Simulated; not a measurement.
# Cr, PBE: a self-consistent calculation at fixed positions

Program: an electronic-structure code (development build), plane waves with its own PAW datasets. The system is an isolated atom, molecule or cluster in a periodic box.

## Input

Lengths are in Å, energies in eV and positions fractional. Keys for the starting density, mixing and convergence are left out.

```yaml
crystal:
  lattice:
    - [8.266343, 0.0, 0.0]
    - [0.0, 5.310576, 0.0]
    - [0.0, 0.0, 7.764072]
  atoms:
    - { symbol: Cr, position: [0.147989, 0.9777, 0.652273] }
kpoints:
  mp_grid: { grid: [1, 1, 1], shift: [0.0, 0.0, 0.0] }
magnetization:
  spin_polarized: false
scf:
  occupations: { method: fermi_dirac }
  lower_state_search: "off"
hamiltonian:
  pseudopotentials: { kind: paw }
  xc: pbe
basis:
  ecutwfc: 420
```

## Result

- Free energy: -3369.8044 eV per cell, -3369.8044 eV per atom (its zero depends on the PAW datasets)
- Energy extrapolated to zero smearing: -3369.4179 eV per cell
- Valence electrons: 14
- k-points at the start of the run: 1
- Spin: not polarised

Electrons near each atom are the smooth valence density's integral over a sphere (radii in Å: Cr 1.40). The spheres may overlap, only waves up to 11 Å⁻¹ are summed, and the values aren't ionic charges.

| Atom | Electrons |
|---|---|
| Cr 1 | 12.51 |

Long-wave Fourier components of the smooth valence density, as its integral over the cell times exp(-iG·r), in electrons:

| h k l | d, Å | Re | Im |
|---|---|---|---|
| 1 0 0 | 8.266 | 7.79 | -10.4 |
| 0 0 1 | 7.764 | -7.43 | 10.5 |
| 1 0 1 | 5.659 | 3.77 | 11.5 |
| 1 0 -1 | 5.659 | -12.1 | -0.33 |
| 0 1 0 | 5.311 | 11.6 | 1.64 |
| 1 1 0 | 4.468 | 7.85 | -7.92 |
| 1 -1 0 | 4.468 | 5.35 | -9.78 |
| 0 1 1 | 4.383 | -7.58 | 8.07 |
| 0 1 -1 | 4.383 | -5.05 | -9.85 |
| 2 0 0 | 4.133 | -3.13 | -10.5 |
| 0 0 2 | 3.882 | -3.60 | -10.1 |
| 1 1 1 | 3.873 | 1.85 | 10.4 |
| 1 1 -1 | 3.873 | -10.4 | -1.76 |
| 1 -1 1 | 3.873 | 4.65 | 9.49 |

This state isn't known to be the ground state.
